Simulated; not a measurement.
# BaHo2NiO5, PBE: a self-consistent calculation at fixed positions

Program: an electronic-structure code (development build), plane waves with its own PAW datasets. The cell is a slab in vacuum. It was generated, and needn't be a real material.

## Input

Lengths are in Å, energies in eV and positions fractional. Keys for the starting density, mixing and convergence are left out.

```yaml
crystal:
  lattice:
    - [3.741497, 0.0, 0.0]
    - [1.929501, 6.306821, 0.0]
    - [0.0, 0.0, 21.21372017]
  atoms:
    - { symbol: Ba, position: [0.870398, 0.216302, 0.52949016] }
    - { symbol: Ho, position: [0.069993, 0.717252, 0.46071234], spin: 4.0 }
    - { symbol: Ho, position: [0.550926, 0.769107, 0.59931592], spin: -4.0 }
    - { symbol: Ni, position: [0.451665, 0.043593, 0.41490296], spin: 2.0 }
    - { symbol: O, position: [0.120003, 0.625106, 0.57559425] }
    - { symbol: O, position: [0.321466, 0.366087, 0.42667572] }
    - { symbol: O, position: [0.577345, 0.901536, 0.50483844] }
    - { symbol: O, position: [0.609766, 0.695601, 0.40068408] }
    - { symbol: O, position: [0.959863, 0.064108, 0.42467373] }
kpoints:
  mp_grid: { grid: [5, 3, 1], shift: [0.0, 0.0, 0.0] }
magnetization:
  spin_polarized: true
scf:
  occupations: { method: cold, width: 0.1158 }
hamiltonian:
  pseudopotentials: { kind: paw }
  xc: pbe
efield:
  axis: 3
  dipole_correction: true
  amplitude: -0.064
basis:
  ecutwfc: 420
```

## Result

- Free energy: -37267.8068 eV per cell, -4140.8674 eV per atom (its zero depends on the PAW datasets)
- Energy extrapolated to zero smearing: -37267.8098 eV per cell
- Valence electrons: 100
- k-points at the start of the run: 8
- Spin: collinear
- Total spin moment of the cell: about 1.4 μB

Electrons near each atom are the smooth valence density's integral over a sphere (radii in Å: Ba 1.40, Ho 1.40, Ni 1.38, O 0.95). The spheres may overlap, only waves up to 11 Å⁻¹ are summed, and the values aren't ionic charges. The spin moments are the program's own, from other spheres that don't overlap.

| Atom | Electrons | Spin moment, μB |
|---|---|---|
| Ba 1 | 7.44 | -0.01 |
| Ho 2 | 19.08 | 3.84 |
| Ho 3 | 19.15 | -3.47 |
| Ni 4 | 17.88 | 0.75 |
| O 5 | 5.68 | -0.01 |
| O 6 | 5.44 | 0.18 |
| O 7 | 5.72 | 0.11 |
| O 8 | 5.50 | 0.19 |
| O 9 | 5.69 | 0.05 |

Long-wave Fourier components of the smooth valence density, as its integral over the cell times exp(-iG·r), in electrons:

| h k l | d, Å | Re | Im |
|---|---|---|---|
| 0 0 1 | 21.214 | -88.7 | -6.33 |
| 0 0 2 | 10.607 | 58.9 | 12.6 |
| 0 0 3 | 7.071 | -21.3 | -18.0 |
| 0 1 0 | 6.307 | 16.0 | 30.8 |
| 0 1 1 | 6.045 | -22.9 | -33.4 |
| 0 1 -1 | 6.045 | -5.15 | -19.9 |
| 0 1 2 | 5.421 | 22.2 | 27.6 |
| 0 1 -2 | 5.421 | -4.74 | 4.41 |
| 0 0 4 | 5.303 | -12.0 | 21.1 |
| 0 1 3 | 4.707 | -13.5 | -16.6 |
| 0 1 -3 | 4.707 | 9.41 | 9.74 |
| 0 0 5 | 4.243 | 32.4 | -20.7 |
| 0 1 4 | 4.059 | -0.65 | 4.62 |
| 0 1 -4 | 4.059 | -7.16 | -17.0 |

This state isn't known to be the ground state. An open f shell has many self-consistent states, and a run often ends in a higher one.
